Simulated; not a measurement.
# FeCl2, a composed functional: a self-consistent calculation at fixed positions

Program: an electronic-structure code (development build), plane waves with its own PAW datasets. The cell is a known structure type with other elements put in, at an estimated volume. It was generated, and needn't be a real material.

## Input

Lengths are in Å, energies in eV and positions fractional. Keys for the starting density, mixing and convergence are left out.

```yaml
crystal:
  lattice:
    - [1.787837, 3.096623, 0.0]
    - [-1.787837, 3.096623, 0.0]
    - [0.0, 0.0, 5.790605]
  atoms:
    - { symbol: Fe, position: [0.0, 0.0, 0.0], spin: 4.0 }
    - { symbol: Cl, position: [0.3333, 0.3334, 0.25] }
    - { symbol: Cl, position: [0.6667, 0.6666, 0.75] }
kpoints:
  mp_grid: { grid: [6, 6, 3], shift: [0, 0, 0] }
magnetization:
  spin_polarized: true
scf:
  occupations: { method: cold, width: 0.0716 }
hamiltonian:
  pseudopotentials: { kind: paw }
  xc:
    exchange: pbe
    correlation: pbe
    exx: [{ coeff: 0.307, omega: 0.861 }, { coeff: 0.066 }]
basis:
  ecutwfc: 420
```

## Result

- Free energy: -6642.8809 eV per cell, -2214.2936 eV per atom (its zero depends on the PAW datasets)
- Energy extrapolated to zero smearing: -6642.8809 eV per cell
- Valence electrons: 30
- k-points at the start of the run: 34
- Spin: collinear
- Total spin moment of the cell: about 4.0 μB

Electrons near each atom are the smooth valence density's integral over a sphere (radii in Å: Fe 1.40, Cl 1.28). The spheres may overlap, only waves up to 11 Å⁻¹ are summed, and the values aren't ionic charges. The spin moments are the program's own, from other spheres that don't overlap.

| Atom | Electrons | Spin moment, μB |
|---|---|---|
| Fe 1 | 14.97 | 3.64 |
| Cl 2 | 6.26 | 0.10 |
| Cl 3 | 6.26 | 0.10 |

Long-wave Fourier components of the smooth valence density, as the integral over the cell of the density times exp(-iG·r), in electrons:

| h k l | d, Å | Re | Im |
|---|---|---|---|
| 0 0 1 | 5.791 | 14.2 | 0.00 |
| 0 1 0 | 3.097 | 7.80 | 0.00 |
| 1 0 0 | 3.097 | 7.76 | 0.00 |
| 1 1 0 | 3.097 | 7.76 | 0.00 |
| 0 0 2 | 2.895 | 4.49 | 0.00 |
| 0 1 1 | 2.731 | 5.50 | 0.00 |
| 0 1 -1 | 2.731 | 15.8 | 0.00 |
| 1 0 1 | 2.731 | 5.37 | 0.00 |
| 1 0 -1 | 2.731 | 15.9 | 0.00 |
| 1 1 1 | 2.731 | 15.9 | 0.00 |
| 1 1 -1 | 2.731 | 5.37 | 0.00 |
| 0 1 2 | 2.115 | 10.7 | 0.00 |
| 0 1 -2 | 2.115 | 10.6 | 0.00 |
| 1 0 2 | 2.115 | 10.5 | 0.00 |

This state isn't known to be the ground state.
